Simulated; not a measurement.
# Si2Au2Yb2, a composed functional: a self-consistent calculation at fixed positions

Program: an electronic-structure code (development build), plane waves with its own PAW datasets. The cell matches entry 8103429 of the Crystallography Open Database, at 1.013 times its volume per atom.

## Input

Lengths are in Å, energies in eV and positions fractional. Keys for the starting density, mixing and convergence are left out.

```yaml
crystal:
  lattice:
    - [-2.20825908, 3.52708745, 3.80280595]
    - [2.20825908, -3.52708745, 3.80280595]
    - [2.20825908, 3.52708745, -3.80280595]
  atoms:
    - { symbol: Si, position: [0.656, 0.341, 0.315] }
    - { symbol: Si, position: [0.026, 0.341, 0.685] }
    - { symbol: Au, position: [0.2275, 0.0057, 0.2218] }
    - { symbol: Au, position: [0.7839, 0.0057, 0.7782] }
    - { symbol: Yb, position: [0.6371, 0.6371, 0.0] }
    - { symbol: Yb, position: [0.2077, 0.7077, 0.5] }
kpoints:
  mp_grid: { grid: [4, 5, 5], shift: [0.0, 0.5, 0.5] }
magnetization:
  spin_polarized: false
scf:
  occupations: { method: fermi_dirac }
  lower_state_search: "off"
hamiltonian:
  pseudopotentials: { kind: paw }
  xc: { exchange: { rpbe: 0.76, pbe: 0.24 }, correlation: lyp }
basis:
  ecutwfc: 420
```

## Result

- Free energy: -55159.9779 eV per cell, -9193.3297 eV per atom (its zero depends on the PAW datasets)
- Energy extrapolated to zero smearing: -55159.8806 eV per cell
- Valence electrons: 94
- k-points at the start of the run: 51
- Spin: not polarised

Electrons near each atom are the smooth valence density's integral over a sphere (radii in Å: Si 1.40, Au 1.40, Yb 1.40). The spheres may overlap, only waves up to 11 Å⁻¹ are summed, and the values aren't ionic charges.

| Atom | Electrons |
|---|---|
| Si 1 | 3.46 |
| Si 2 | 3.46 |
| Au 3 | 18.04 |
| Au 4 | 18.04 |
| Yb 5 | 22.12 |
| Yb 6 | 22.10 |

Long-wave Fourier components of the smooth valence density, as its integral over the cell times exp(-iG·r), in electrons:

| h k l | d, Å | Re | Im |
|---|---|---|---|
| 0 1 -1 | 5.172 | -1.25 | -2.64 |
| 1 0 0 | 5.172 | -1.25 | -2.64 |
| 0 1 0 | 3.819 | 8.95 | 27.9 |
| 1 0 -1 | 3.819 | 8.95 | 27.9 |
| 1 1 -1 | 3.803 | 7.47 | -26.4 |
| 0 0 1 | 3.743 | 3.38 | 0.00 |
| 1 -1 0 | 3.743 | 3.38 | 0.00 |
| 1 -1 1 | 3.527 | 8.70 | 0.00 |
| 0 2 -1 | 2.668 | 14.7 | -8.16 |
| 1 1 0 | 2.668 | 14.7 | -8.16 |
| 1 1 -2 | 2.668 | 14.7 | -8.16 |
| 2 0 -1 | 2.668 | 14.7 | -8.16 |
| 0 1 -2 | 2.591 | -32.1 | 27.2 |
| 1 0 1 | 2.591 | -32.1 | 27.2 |

This state isn't known to be the ground state.
